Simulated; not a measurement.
# Ge2Cs2F12, a composed functional: a self-consistent calculation at fixed positions

Program: an electronic-structure code (development build), plane waves with its own PAW datasets. The cell is a slab in vacuum. It was generated, and needn't be a real material.

## Input

Lengths are in Å, energies in eV and positions fractional. Keys for the starting density, mixing and convergence are left out.

```yaml
crystal:
  lattice:
    - [5.101732, 0.0, 0.0]
    - [-0.711374, -5.067572, 0.0]
    - [0.0, 0.0, 21.55611]
  atoms:
    - { symbol: Ge, position: [0.908452, 0.912424, 0.084497] }
    - { symbol: Ge, position: [0.783151, 0.790984, 0.320237] }
    - { symbol: Cs, position: [0.373891, 0.386412, 0.200319] }
    - { symbol: Cs, position: [0.195664, 0.176971, 0.440413] }
    - { symbol: F, position: [0.083937, 0.730668, 0.023528] }
    - { symbol: F, position: [0.924405, 0.545404, 0.259798] }
    - { symbol: F, position: [0.653924, 0.671745, 0.104653] }
    - { symbol: F, position: [0.528073, 0.519988, 0.345028] }
    - { symbol: F, position: [0.713967, 0.114266, 0.025914] }
    - { symbol: F, position: [0.552154, 0.894983, 0.26072] }
    - { symbol: F, position: [0.831102, 0.12524, 0.143832] }
    - { symbol: F, position: [0.674628, 0.98059, 0.385397] }
    - { symbol: F, position: [0.142004, 0.838909, 0.14782] }
    - { symbol: F, position: [0.991558, 0.651057, 0.379144] }
    - { symbol: F, position: [0.215771, 0.206271, 0.070942] }
    - { symbol: F, position: [0.078596, 0.080408, 0.299861] }
kpoints:
  mp_grid: { grid: [4, 4, 1], shift: [0.5, 0.5, 0.0] }
magnetization:
  spin_polarized: false
scf:
  occupations: { method: fermi_dirac }
  lower_state_search: "off"
hamiltonian:
  pseudopotentials: { kind: paw }
  xc: { exchange: { b88: 0.54, rpw86: 0.46 }, correlation: pbe }
basis:
  ecutwfc: 420
```

## Result

- Free energy: -29794.9006 eV per cell, -1862.1813 eV per atom (its zero depends on the PAW datasets)
- Energy extrapolated to zero smearing: -29794.6517 eV per cell
- Valence electrons: 130
- k-points at the start of the run: 8
- Spin: not polarised

Electrons near each atom are the smooth valence density's integral over a sphere (radii in Å: Ge 1.40, Cs 1.40, F 0.96). The spheres may overlap, only waves up to 11 Å⁻¹ are summed, and the values aren't ionic charges.

| Atom | Electrons |
|---|---|
| Ge 1 | 14.50 |
| Ge 2 | 14.02 |
| Cs 3 | 6.69 |
| Cs 4 | 6.67 |
| F 5 | 6.56 |
| F 6 | 6.59 |
| F 7 | 6.74 |
| F 8 | 6.68 |
| F 9 | 6.52 |
| F 10 | 6.65 |
| F 11 | 6.69 |
| F 12 | 6.72 |
| F 13 | 6.62 |
| F 14 | 6.69 |
| F 15 | 6.51 |
| F 16 | 6.60 |

Long-wave Fourier components of the smooth valence density, as its integral over the cell times exp(-iG·r), in electrons:

| h k l | d, Å | Re | Im |
|---|---|---|---|
| 0 0 1 | 21.556 | 17.6 | -87.3 |
| 0 0 2 | 10.778 | -7.68 | -3.89 |
| 0 0 3 | 7.185 | 24.6 | -30.7 |
| 0 0 4 | 5.389 | -16.9 | -31.8 |
| 0 1 0 | 5.068 | 22.4 | 20.3 |
| 1 0 0 | 5.052 | 21.4 | 19.8 |
| 0 1 1 | 4.933 | 28.3 | -9.57 |
| 0 1 -1 | 4.933 | -5.80 | 12.1 |
| 1 0 1 | 4.919 | 26.4 | -9.05 |
| 1 0 -1 | 4.919 | -5.61 | 12.4 |
| 0 1 2 | 4.586 | 3.79 | -18.1 |
| 0 1 -2 | 4.586 | 15.2 | 1.00 |
| 1 0 2 | 4.575 | 1.65 | -14.0 |
| 1 0 -2 | 4.575 | 13.4 | 1.30 |

This state isn't known to be the ground state.
